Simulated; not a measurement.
# Li4In4S8, r2SCAN: a self-consistent calculation at fixed positions

Program: an electronic-structure code (development build), plane waves with its own PAW datasets. The cell is a slab in vacuum. It was generated, and needn't be a real material.

## Input

Lengths are in Å, energies in eV and positions fractional. Keys for the starting density, mixing and convergence are left out.

```yaml
crystal:
  lattice:
    - [7.013904, 0.0, 0.0]
    - [0.09393, 8.14171, 0.0]
    - [0.0, 0.0, 21.21263514]
  atoms:
    - { symbol: Li, position: [0.100727, 0.420386, 0.40977593] }
    - { symbol: Li, position: [0.58733, 0.111524, 0.40784922] }
    - { symbol: Li, position: [0.892681, 0.616402, 0.55365888] }
    - { symbol: Li, position: [0.377796, 0.860788, 0.57519957] }
    - { symbol: In, position: [0.410615, 0.395129, 0.54961521] }
    - { symbol: In, position: [0.926636, 0.107587, 0.55587141] }
    - { symbol: In, position: [0.582897, 0.64405, 0.4117715] }
    - { symbol: In, position: [0.001583, 0.890198, 0.40070458] }
    - { symbol: S, position: [0.573219, 0.135123, 0.58390417] }
    - { symbol: S, position: [0.106641, 0.377061, 0.59031619] }
    - { symbol: S, position: [0.400537, 0.858671, 0.43782075] }
    - { symbol: S, position: [0.931397, 0.668867, 0.43575027] }
    - { symbol: S, position: [0.414629, 0.346286, 0.44948859] }
    - { symbol: S, position: [0.853272, 0.107313, 0.44562227] }
    - { symbol: S, position: [0.55483, 0.668999, 0.59929542] }
    - { symbol: S, position: [0.056932, 0.855545, 0.58645934] }
kpoints:
  mp_grid: { grid: [3, 3, 1], shift: [0.5, 0.5, 0.0] }
magnetization:
  spin_polarized: false
scf:
  occupations: { method: fermi_dirac }
  lower_state_search: "off"
hamiltonian:
  pseudopotentials: { kind: paw }
  xc: r2scan
efield:
  axis: 3
  dipole_correction: true
  amplitude: -0.229
basis:
  ecutwfc: 500
```

## Result

- Free energy: -30520.7948 eV per cell, -1907.5497 eV per atom (its zero depends on the PAW datasets)
- Energy extrapolated to zero smearing: -30520.6801 eV per cell
- Valence electrons: 112
- k-points at the start of the run: 5
- Spin: not polarised

Electrons near each atom are the smooth valence density's integral over a sphere (radii in Å: Li 1.40, In 1.40, S 1.32). The spheres may overlap, only waves up to 11 Å⁻¹ are summed, and the values aren't ionic charges.

| Atom | Electrons |
|---|---|
| Li 1 | 2.53 |
| Li 2 | 3.08 |
| Li 3 | 2.70 |
| Li 4 | 3.16 |
| In 5 | 11.77 |
| In 6 | 11.52 |
| In 7 | 11.49 |
| In 8 | 11.91 |
| S 9 | 5.24 |
| S 10 | 5.33 |
| S 11 | 5.34 |
| S 12 | 5.72 |
| S 13 | 5.49 |
| S 14 | 5.56 |
| S 15 | 5.19 |
| S 16 | 5.33 |

Long-wave Fourier components of the smooth valence density, as its integral over the cell times exp(-iG·r), in electrons:

| h k l | d, Å | Re | Im |
|---|---|---|---|
| 0 0 1 | 21.213 | -97.9 | -2.10 |
| 0 0 2 | 10.606 | 61.3 | 2.80 |
| 0 1 0 | 8.142 | 3.53 | 5.40 |
| 0 1 1 | 7.601 | 8.00 | -4.63 |
| 0 1 -1 | 7.601 | -13.4 | -1.03 |
| 0 0 3 | 7.071 | -16.1 | -1.30 |
| 1 0 0 | 7.013 | 0.53 | 3.75 |
| 1 0 1 | 6.659 | 3.86 | -4.41 |
| 1 0 -1 | 6.659 | -3.95 | -1.75 |
| 0 1 2 | 6.458 | -17.5 | -1.04 |
| 0 1 -2 | 6.458 | 18.7 | -5.98 |
| 1 0 2 | 5.850 | -7.64 | 2.75 |
| 1 0 -2 | 5.850 | 5.38 | -0.07 |
| 1 1 0 | 5.344 | 18.1 | 9.99 |

This state isn't known to be the ground state.
